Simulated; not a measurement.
# P2ZrH2O6, r2SCAN: a self-consistent calculation at fixed positions

Program: an electronic-structure code (development build), plane waves with its own PAW datasets. The cell is disordered. It was generated, and needn't be a real material.

## Input

Lengths are in Å, energies in eV and positions fractional. Keys for the starting density, mixing and convergence are left out.

```yaml
crystal:
  lattice:
    - [5.580001, 0.131114, 0.684012]
    - [-0.438611, 5.176369, -0.445062]
    - [0.171377, -0.37043, 5.080026]
  atoms:
    - { symbol: P, position: [0.372846, 0.497169, 0.663937] }
    - { symbol: P, position: [0.074717, 0.178798, 0.393676] }
    - { symbol: Zr, position: [0.669809, 0.340506, 0.084331] }
    - { symbol: H, position: [0.231374, 0.479021, 0.070159] }
    - { symbol: H, position: [0.12351, 0.076538, 0.87088] }
    - { symbol: O, position: [0.077639, 0.707111, 0.331745] }
    - { symbol: O, position: [0.657385, 0.088853, 0.550336] }
    - { symbol: O, position: [0.31948, 0.912103, 0.562172] }
    - { symbol: O, position: [0.797983, 0.583926, 0.604087] }
    - { symbol: O, position: [0.800276, 0.867828, 0.206707] }
    - { symbol: O, position: [0.03276, 0.72783, 0.874393] }
kpoints:
  mp_grid: { grid: [3, 4, 4], shift: [0.0, 0.0, 0.0] }
magnetization:
  spin_polarized: false
scf:
  occupations: { method: methfessel_paxton, width: 0.0608 }
  lower_state_search: "off"
hamiltonian:
  pseudopotentials: { kind: paw }
  xc: r2scan
basis:
  ecutwfc: 500
```

## Result

- Free energy: -9128.9439 eV per cell, -829.9040 eV per atom (its zero depends on the PAW datasets)
- Energy extrapolated to zero smearing: -9128.9441 eV per cell
- Valence electrons: 60
- k-points at the start of the run: 26
- Spin: not polarised

Electrons near each atom are the smooth valence density's integral over a sphere (radii in Å: P 1.39, Zr 1.40, H 0.66, O 0.95). The spheres may overlap, only waves up to 11 Å⁻¹ are summed, and the values aren't ionic charges.

| Atom | Electrons |
|---|---|
| P 1 | 3.90 |
| P 2 | 3.81 |
| Zr 3 | 9.36 |
| H 4 | 0.45 |
| H 5 | 0.40 |
| O 6 | 5.27 |
| O 7 | 5.31 |
| O 8 | 5.28 |
| O 9 | 5.28 |
| O 10 | 5.30 |
| O 11 | 5.28 |

Long-wave Fourier components of the smooth valence density, as the integral over the cell of the density times exp(-iG·r), in electrons:

| h k l | d, Å | Re | Im |
|---|---|---|---|
| 1 0 0 | 5.551 | 5.16 | 8.87 |
| 0 1 0 | 5.141 | -0.79 | 6.37 |
| 0 0 1 | 4.978 | -7.37 | -2.32 |
| 1 0 1 | 4.003 | 6.53 | 1.04 |
| 0 1 -1 | 3.882 | -4.80 | -1.17 |
| 1 -1 0 | 3.864 | -7.02 | -14.2 |
| 1 1 0 | 3.686 | 4.33 | 9.53 |
| 1 0 -1 | 3.467 | -2.45 | 6.64 |
| 1 -1 1 | 3.428 | 6.51 | -5.24 |
| 0 1 1 | 3.333 | -7.27 | -5.12 |
| 1 1 -1 | 2.981 | 1.07 | 6.73 |
| 1 1 1 | 2.944 | 10.5 | 2.45 |
| 1 -1 -1 | 2.778 | 2.01 | 0.39 |
| 2 0 0 | 2.776 | -7.68 | -5.74 |

This state isn't known to be the ground state.
